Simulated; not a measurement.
# F6BTm2, PBE +U: a self-consistent calculation at fixed positions

Program: an electronic-structure code (development build), plane waves with its own PAW datasets. The cell is a known structure type with other elements put in, at an estimated volume. It was generated, and needn't be a real material.

## Input

Lengths are in Å, energies in eV and positions fractional. Keys for the starting density, mixing and convergence are left out.

```yaml
crystal:
  lattice:
    - [0.0, 3.71807872, 3.71807872]
    - [3.71807872, 0.0, 3.71807872]
    - [3.71807872, 3.71807872, 0.0]
  atoms:
    - { symbol: F, position: [0.79325, 0.20675, 0.20675] }
    - { symbol: F, position: [0.20675, 0.79325, 0.20675] }
    - { symbol: F, position: [0.20675, 0.79325, 0.79325] }
    - { symbol: F, position: [0.79325, 0.20675, 0.79325] }
    - { symbol: F, position: [0.20675, 0.20675, 0.79325] }
    - { symbol: F, position: [0.79325, 0.79325, 0.20675] }
    - { symbol: B, position: [0.0, 0.0, 0.0] }
    - { symbol: Tm, position: [0.25, 0.25, 0.25] }
    - { symbol: Tm, position: [0.75, 0.75, 0.75] }
kpoints:
  mp_grid: { grid: [4, 4, 4], shift: [0.0, 0.0, 0.0] }
magnetization:
  spin_polarized: true
scf:
  occupations: { method: cold, width: 0.0226 }
hamiltonian:
  pseudopotentials: { kind: paw }
  xc: pbe
  hubbard:
    projectors: all-electron-ortho-atomic
    sites: [{ species: Tm, l: f, u_eff: 3.55 }]
basis:
  ecutwfc: 420
```

## Result

- Free energy: -30834.1178 eV per cell, -3426.0131 eV per atom (its zero depends on the PAW datasets)
- Energy extrapolated to zero smearing: -30834.1179 eV per cell
- Valence electrons: 91
- k-points at the start of the run: 36 (the crystal's symmetry wasn't imposed)
- Spin: collinear
- Total spin moment of the cell: about 2.5 μB

Electrons near each atom are the smooth valence density's integral over a sphere (radii in Å: F 0.96, B 1.15, Tm 1.40). The spheres may overlap, only waves up to 11 Å⁻¹ are summed, and the values aren't ionic charges. The spin moments are the program's own, from other spheres that don't overlap.

| Atom | Electrons | Spin moment, μB |
|---|---|---|
| F 1 | 6.84 | 0.00 |
| F 2 | 6.84 | 0.01 |
| F 3 | 6.84 | 0.00 |
| F 4 | 6.84 | 0.01 |
| F 5 | 6.85 | 0.00 |
| F 6 | 6.85 | 0.00 |
| B 7 | 5.21 | 0.00 |
| Tm 8 | 21.00 | 1.08 |
| Tm 9 | 21.00 | 1.08 |

Long-wave Fourier components of the smooth valence density, as its integral over the cell times exp(-iG·r), in electrons:

| h k l | d, Å | Re | Im |
|---|---|---|---|
| 0 0 1 | 4.293 | 11.7 | 0.00 |
| 0 1 0 | 4.293 | 11.7 | 0.00 |
| 1 0 0 | 4.293 | 11.7 | 0.00 |
| 1 1 1 | 4.293 | 11.7 | 0.00 |
| 0 1 1 | 3.718 | -20.2 | 0.00 |
| 1 0 1 | 3.718 | -20.2 | 0.00 |
| 1 1 0 | 3.718 | -20.2 | 0.00 |
| 0 1 -1 | 2.629 | 23.1 | 0.00 |
| 1 0 -1 | 2.629 | 23.1 | 0.00 |
| 1 1 2 | 2.629 | 23.1 | 0.00 |
| 1 -1 0 | 2.629 | 23.1 | 0.00 |
| 1 2 1 | 2.629 | 23.1 | 0.00 |
| 2 1 1 | 2.629 | 23.1 | 0.00 |
| 0 1 2 | 2.242 | -1.14 | 0.00 |

This state isn't known to be the ground state. An open f shell has many self-consistent states, and a run often ends in a higher one.
